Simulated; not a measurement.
# Ge2O8Fe4, PBE +U: a self-consistent calculation at fixed positions

Program: an electronic-structure code (development build), plane waves with its own PAW datasets. The cell is a known structure type with other elements put in, at an estimated volume. It was generated, and needn't be a real material.

## Input

Lengths are in Å, energies in eV and positions fractional. Keys for the starting density, mixing and convergence are left out.

```yaml
crystal:
  lattice:
    - [0.0, 4.153772, 4.153772]
    - [4.153772, 0.0, 4.153772]
    - [4.153772, 4.153772, 0.0]
  atoms:
    - { symbol: Ge, position: [0.0, 0.0, 0.0] }
    - { symbol: Ge, position: [0.25, 0.25, 0.25] }
    - { symbol: O, position: [0.375, 0.375, 0.375] }
    - { symbol: O, position: [0.375, 0.875, 0.875] }
    - { symbol: O, position: [0.375, 0.375, 0.875] }
    - { symbol: O, position: [0.875, 0.375, 0.875] }
    - { symbol: O, position: [0.875, 0.375, 0.375] }
    - { symbol: O, position: [0.875, 0.875, 0.875] }
    - { symbol: O, position: [0.375, 0.875, 0.375] }
    - { symbol: O, position: [0.875, 0.875, 0.375] }
    - { symbol: Fe, position: [0.625, 0.625, 0.625], spin: 4.0 }
    - { symbol: Fe, position: [0.125, 0.625, 0.625], spin: -4.0 }
    - { symbol: Fe, position: [0.625, 0.625, 0.125], spin: 4.0 }
    - { symbol: Fe, position: [0.625, 0.125, 0.625], spin: -4.0 }
kpoints:
  mp_grid: { grid: [4, 4, 4], shift: [0.0, 0.0, 0.0] }
magnetization:
  spin_polarized: true
scf:
  occupations: { method: fermi_dirac, width: 0.0802 }
hamiltonian:
  pseudopotentials: { kind: paw }
  xc: pbe
  hubbard:
    sites: [{ species: Fe, l: d, u_eff: 6.79 }]
    projectors: all-electron-ortho-atomic
basis:
  ecutwfc: 420
```

## Result

- Free energy: -31042.5283 eV per cell, -2217.3234 eV per atom (its zero depends on the PAW datasets)
- Energy extrapolated to zero smearing: -31042.5283 eV per cell
- Valence electrons: 140
- k-points at the start of the run: 18
- Spin: collinear
- Total spin moment of the cell: about 0.0 μB

Electrons near each atom are the smooth valence density's integral over a sphere (radii in Å: Ge 1.40, O 0.95, Fe 1.40). The spheres may overlap, only waves up to 11 Å⁻¹ are summed, and the values aren't ionic charges. The spin moments are the program's own, from other spheres that don't overlap.

| Atom | Electrons | Spin moment, μB |
|---|---|---|
| Ge 1 | 14.49 | 0.00 |
| Ge 2 | 14.49 | 0.00 |
| O 3 | 5.80 | -0.03 |
| O 4 | 5.80 | 0.03 |
| O 5 | 5.80 | -0.03 |
| O 6 | 5.80 | 0.03 |
| O 7 | 5.80 | 0.03 |
| O 8 | 5.80 | -0.03 |
| O 9 | 5.80 | 0.03 |
| O 10 | 5.80 | -0.03 |
| Fe 11 | 15.67 | 3.44 |
| Fe 12 | 15.67 | -3.44 |
| Fe 13 | 15.67 | 3.44 |
| Fe 14 | 15.67 | -3.44 |

Long-wave Fourier components of the smooth valence density, as its integral over the cell times exp(-iG·r), in electrons:

| h k l | d, Å | Re | Im |
|---|---|---|---|
| 0 0 1 | 4.796 | -7.74 | 7.74 |
| 0 1 0 | 4.796 | -7.74 | 7.74 |
| 1 0 0 | 4.796 | -7.74 | 7.74 |
| 1 1 1 | 4.796 | -7.74 | -7.74 |
| 0 1 -1 | 2.937 | 18.8 | 0.00 |
| 1 0 -1 | 2.937 | 18.8 | 0.00 |
| 1 1 2 | 2.937 | 18.8 | 0.00 |
| 1 2 1 | 2.937 | 18.8 | 0.00 |
| 1 -1 0 | 2.937 | 18.8 | 0.00 |
| 2 1 1 | 2.937 | 18.8 | 0.00 |
| 0 1 2 | 2.505 | 22.9 | 22.9 |
| 0 2 1 | 2.505 | 22.9 | 22.9 |
| 1 0 2 | 2.505 | 22.9 | 22.9 |
| 1 1 -1 | 2.505 | 22.9 | -22.9 |

This state isn't known to be the ground state.
